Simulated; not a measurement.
# MnCoF5, r2SCAN: a self-consistent calculation at fixed positions

Program: an electronic-structure code (development build), plane waves with its own PAW datasets. The cell is a known structure type with other elements put in, at an estimated volume. It was generated, and needn't be a real material.

## Input

Lengths are in Å, energies in eV and positions fractional. Keys for the starting density, mixing and convergence are left out.

```yaml
crystal:
  lattice:
    - [0.0, 0.0, 3.43902189]
    - [3.52735186, -2.97165291, 1.71951095]
    - [3.52735186, 2.97165291, -1.71951095]
  atoms:
    - { symbol: Mn, position: [0.0, 0.0, 0.0] }
    - { symbol: Co, position: [0.0, 0.5, 0.5] }
    - { symbol: F, position: [0.0, 0.74, 0.74] }
    - { symbol: F, position: [0.0, 0.26, 0.26] }
    - { symbol: F, position: [0.5, 0.5, 0.5] }
    - { symbol: F, position: [0.71, 0.79, 0.21] }
    - { symbol: F, position: [0.29, 0.21, 0.79] }
kpoints:
  mp_grid: { grid: [6, 4, 4], shift: [0.0, 0.5, 0.5] }
magnetization:
  spin_polarized: false
scf:
  occupations: { method: fermi_dirac }
  lower_state_search: "off"
hamiltonian:
  pseudopotentials: { kind: paw }
  xc: r2scan
basis:
  ecutwfc: 500
```

## Result

- Free energy: -13081.8026 eV per cell, -1868.8289 eV per atom (its zero depends on the PAW datasets)
- Energy extrapolated to zero smearing: -13081.6809 eV per cell
- Valence electrons: 67
- k-points at the start of the run: 32
- Spin: not polarised

Electrons near each atom are the smooth valence density's integral over a sphere (radii in Å: Mn 1.40, Co 1.39, F 0.96). The spheres may overlap, only waves up to 11 Å⁻¹ are summed, and the values aren't ionic charges.

| Atom | Electrons |
|---|---|
| Mn 1 | 14.85 |
| Co 2 | 20.44 |
| F 3 | 6.89 |
| F 4 | 6.89 |
| F 5 | 6.94 |
| F 6 | 6.83 |
| F 7 | 6.83 |

Long-wave Fourier components of the smooth valence density, as its integral over the cell times exp(-iG·r), in electrons:

| h k l | d, Å | Re | Im |
|---|---|---|---|
| 0 0 1 | 4.545 | -6.05 | 0.00 |
| 0 1 0 | 4.545 | -6.05 | 0.00 |
| 0 1 1 | 3.527 | 30.3 | 0.00 |
| 1 0 -1 | 3.091 | -8.25 | 0.00 |
| 1 1 0 | 3.091 | -8.25 | 0.00 |
| 1 0 0 | 2.977 | 25.3 | 0.00 |
| 1 1 -1 | 2.977 | 25.3 | 0.00 |
| 0 1 -1 | 2.972 | 29.4 | 0.00 |
| 1 0 -2 | 2.275 | 3.31 | 0.00 |
| 1 1 1 | 2.275 | 3.31 | 0.00 |
| 1 2 0 | 2.275 | 3.31 | 0.00 |
| 1 -1 -1 | 2.275 | 3.31 | 0.00 |
| 0 0 2 | 2.273 | 6.68 | 0.00 |
| 0 2 0 | 2.273 | 6.68 | 0.00 |

This state isn't known to be the ground state.
